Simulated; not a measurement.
# Rb3F6Tl, r2SCAN0: a self-consistent calculation at fixed positions

Program: an electronic-structure code (development build), plane waves with its own PAW datasets. The cell is strained, with displaced atoms. It was generated, and needn't be a real material.

## Input

Lengths are in Å, energies in eV and positions fractional. Keys for the starting density, mixing and convergence are left out.

```yaml
crystal:
  lattice:
    - [0.001773, 6.16155, -0.154173]
    - [6.247305, 0.001773, 0.045604]
    - [3.091611, 3.192982, -4.980172]
  atoms:
    - { symbol: Rb, position: [0.470817, 0.474287, 0.015165] }
    - { symbol: F, position: [0.229343, 0.199535, 0.568065] }
    - { symbol: F, position: [0.789255, 0.81709, 0.403911] }
    - { symbol: Rb, position: [0.736729, 0.236344, 0.508441] }
    - { symbol: Rb, position: [0.255146, 0.745831, 0.501417] }
    - { symbol: F, position: [0.999475, 0.292142, 0.995654] }
    - { symbol: F, position: [0.320973, 0.011863, 0.00705] }
    - { symbol: F, position: [0.985705, 0.695993, 0.996804] }
    - { symbol: F, position: [0.685573, 0.998848, 0.025313] }
    - { symbol: Tl, position: [0.005834, 0.011052, 0.990401] }
kpoints:
  mp_grid: { grid: [2, 2, 2], shift: [0, 0, 0] }
magnetization:
  spin_polarized: false
scf:
  occupations: { method: gaussian, width: 0.0423 }
hamiltonian:
  pseudopotentials: { kind: paw }
  xc: r2scan0
basis:
  ecutwfc: 500
```

## Result

The hybrid ran on the mesh above. Its free energy and density were then corrected to a 4×4×4 mesh, by adding the change that an r2SCAN run showed between the two meshes.

- Free energy: -26149.5542 eV per cell, -2614.9554 eV per atom (its zero depends on the PAW datasets)
- Valence electrons: 82
- k-points at the start of the run: 8
- Spin: not polarised

Electrons near each atom are the smooth valence density's integral over a sphere (radii in Å: Rb 1.40, F 0.96, Tl 1.40). The spheres may overlap, only waves up to 11 Å⁻¹ are summed, and the values aren't ionic charges.

| Atom | Electrons |
|---|---|
| Rb 1 | 7.44 |
| F 2 | 6.78 |
| F 3 | 6.79 |
| Rb 4 | 7.47 |
| Rb 5 | 7.48 |
| F 6 | 6.94 |
| F 7 | 6.82 |
| F 8 | 6.82 |
| F 9 | 6.88 |
| Tl 10 | 12.64 |

Long-wave Fourier components of the smooth valence density, as its integral over the cell times exp(-iG·r), in electrons:

| h k l | d, Å | Re | Im |
|---|---|---|---|
| 1 0 1 | 5.335 | 16.8 | 1.30 |
| 0 1 0 | 5.308 | 18.1 | -2.54 |
| 0 1 1 | 5.241 | 14.6 | -2.50 |
| 1 0 0 | 5.111 | 13.0 | -1.01 |
| 0 0 1 | 4.921 | 18.1 | -1.67 |
| 1 1 1 | 4.387 | 6.49 | 0.50 |
| 1 -1 0 | 4.383 | 7.69 | 0.57 |
| 1 -1 1 | 3.346 | 5.91 | -0.76 |
| 1 1 2 | 3.315 | 3.36 | 0.87 |
| 1 1 0 | 3.236 | 1.80 | 2.56 |
| 1 -1 -1 | 3.204 | 2.16 | 0.80 |
| 0 2 1 | 3.123 | 33.4 | -1.87 |
| 2 0 1 | 3.078 | 34.5 | 3.33 |
| 1 0 2 | 2.954 | 2.05 | 1.42 |

This state isn't known to be the ground state.
